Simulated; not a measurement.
# Ag2Cu2S4, r2SCAN +U: a self-consistent calculation at fixed positions

Program: an electronic-structure code (development build), plane waves with its own PAW datasets. The cell is a known structure type with other elements put in, at an estimated volume. It was generated, and needn't be a real material.

## Input

Lengths are in Å, energies in eV and positions fractional. Keys for the starting density, mixing and convergence are left out.

```yaml
crystal:
  lattice:
    - [0.0, 5.550893, 0.0]
    - [5.550893, 0.0, 0.0]
    - [2.775446, 2.775446, -4.958398]
  atoms:
    - { symbol: Ag, position: [0.0, 0.0, 0.0] }
    - { symbol: Ag, position: [0.75, 0.25, 0.5] }
    - { symbol: Cu, position: [0.5, 0.5, 0.0], spin: 1.0 }
    - { symbol: Cu, position: [0.25, 0.75, 0.5], spin: -1.0 }
    - { symbol: S, position: [0.375, 0.405, 0.75] }
    - { symbol: S, position: [0.595, 0.125, 0.25] }
    - { symbol: S, position: [0.875, 0.845, 0.75] }
    - { symbol: S, position: [0.155, 0.625, 0.25] }
kpoints:
  mp_grid: { grid: [4, 4, 4], shift: [0.0, 0.0, 0.0] }
magnetization:
  spin_polarized: true
scf:
  occupations: { method: fermi_dirac }
  lower_state_search: "off"
hamiltonian:
  pseudopotentials: { kind: paw }
  xc: r2scan
  hubbard:
    projectors: all-electron-ortho-atomic
    sites: [{ l: d, u_eff: 5.68, site: 2 }, { l: d, u_eff: 5.68, site: 3 }]
    double_counting: amf
basis:
  ecutwfc: 500
```

## Result

- Free energy: -32094.4025 eV per cell, -4011.8003 eV per atom (its zero depends on the PAW datasets)
- Energy extrapolated to zero smearing: -32094.3044 eV per cell
- Valence electrons: 100
- k-points at the start of the run: 36 (the crystal's symmetry wasn't imposed)
- Spin: collinear, with every site's spin moment under 0.01 μB

Electrons near each atom are the smooth valence density's integral over a sphere (radii in Å: Ag 1.40, Cu 1.40, S 1.32). The spheres may overlap, only waves up to 11 Å⁻¹ are summed, and the values aren't ionic charges.

| Atom | Electrons |
|---|---|
| Ag 1 | 18.20 |
| Ag 2 | 18.20 |
| Cu 3 | 18.94 |
| Cu 4 | 18.94 |
| S 5 | 5.45 |
| S 6 | 5.45 |
| S 7 | 5.45 |
| S 8 | 5.45 |

Long-wave Fourier components of the smooth valence density, as its integral over the cell times exp(-iG·r), in electrons:

| h k l | d, Å | Re | Im |
|---|---|---|---|
| 0 1 0 | 4.844 | -2.08 | 2.08 |
| 1 0 0 | 4.844 | -2.08 | -2.08 |
| 0 1 1 | 4.844 | -2.08 | -2.08 |
| 1 0 1 | 4.844 | -2.08 | 2.08 |
| 1 1 0 | 3.078 | 55.0 | 10.6 |
| 1 -1 1 | 3.078 | 55.0 | 10.6 |
| 1 -1 -1 | 3.078 | 55.0 | -10.6 |
| 1 1 2 | 3.078 | 55.0 | -10.6 |
| 0 1 -1 | 2.840 | -1.40 | -1.40 |
| 1 0 -1 | 2.840 | -1.40 | 1.40 |
| 0 1 2 | 2.840 | -1.40 | 1.40 |
| 1 0 2 | 2.840 | -1.40 | -1.40 |
| 0 2 1 | 2.775 | 43.1 | 0.00 |
| 2 0 1 | 2.775 | 43.1 | 0.00 |

This state isn't known to be the ground state.
